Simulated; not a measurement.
# LaBAl2Ru2, a composed functional: a self-consistent calculation at fixed positions

Program: an electronic-structure code (development build), plane waves with its own PAW datasets. The cell is a slab in vacuum. It was generated, and needn't be a real material.

## Input

Lengths are in Å, energies in eV and positions fractional. Keys for the starting density, mixing and convergence are left out.

```yaml
crystal:
  lattice:
    - [4.052573, 0.0, 0.0]
    - [-0.030753, -5.496559, 0.0]
    - [0.0, 0.0, 19.22820152]
  atoms:
    - { symbol: La, position: [0.068686, 0.466388, 0.44205903] }
    - { symbol: B, position: [0.018729, 0.010202, 0.4465084] }
    - { symbol: Al, position: [0.392166, 0.267523, 0.54478131] }
    - { symbol: Al, position: [0.495814, 0.684393, 0.53987182] }
    - { symbol: Ru, position: [0.959318, 0.026409, 0.55794098] }
    - { symbol: Ru, position: [0.495356, 0.950756, 0.45569023] }
kpoints:
  mp_grid: { grid: [5, 4, 1], shift: [0.5, 0.0, 0.0] }
magnetization:
  spin_polarized: false
scf:
  occupations: { method: fermi_dirac, width: 0.0621 }
  lower_state_search: "off"
hamiltonian:
  pseudopotentials: { kind: paw }
  xc: { exchange: r2scan, correlation: pbesol }
efield:
  axis: 3
  dipole_correction: true
basis:
  ecutwfc: 500
```

## Result

- Free energy: -19308.9324 eV per cell, -3218.1554 eV per atom (its zero depends on the PAW datasets)
- Energy extrapolated to zero smearing: -19308.9155 eV per cell
- Valence electrons: 52
- k-points at the start of the run: 11
- Spin: not polarised

Electrons near each atom are the smooth valence density's integral over a sphere (radii in Å: La 1.40, B 1.15, Al 1.40, Ru 1.40). The spheres may overlap, only waves up to 11 Å⁻¹ are summed, and the values aren't ionic charges.

| Atom | Electrons |
|---|---|
| La 1 | 8.37 |
| B 2 | 3.06 |
| Al 3 | 2.78 |
| Al 4 | 2.58 |
| Ru 5 | 15.27 |
| Ru 6 | 15.61 |

Long-wave Fourier components of the smooth valence density, as its integral over the cell times exp(-iG·r), in electrons:

| h k l | d, Å | Re | Im |
|---|---|---|---|
| 0 0 1 | 19.228 | -48.3 | -1.93 |
| 0 0 2 | 9.614 | 38.2 | 3.54 |
| 0 0 3 | 6.409 | -24.6 | -4.64 |
| 0 1 0 | 5.497 | 20.5 | -0.04 |
| 0 1 1 | 5.285 | -17.8 | 2.51 |
| 0 1 -1 | 5.285 | -20.7 | -2.70 |
| 0 0 4 | 4.807 | 10.5 | 5.25 |
| 0 1 2 | 4.772 | 13.2 | -4.06 |
| 0 1 -2 | 4.772 | 18.6 | 4.93 |
| 0 1 3 | 4.172 | -7.49 | 4.32 |
| 0 1 -3 | 4.172 | -14.5 | -6.02 |
| 1 0 0 | 4.053 | 4.89 | -1.00 |
| 1 0 1 | 3.965 | -5.99 | 5.21 |
| 1 0 -1 | 3.965 | -2.31 | -3.37 |

This state isn't known to be the ground state.
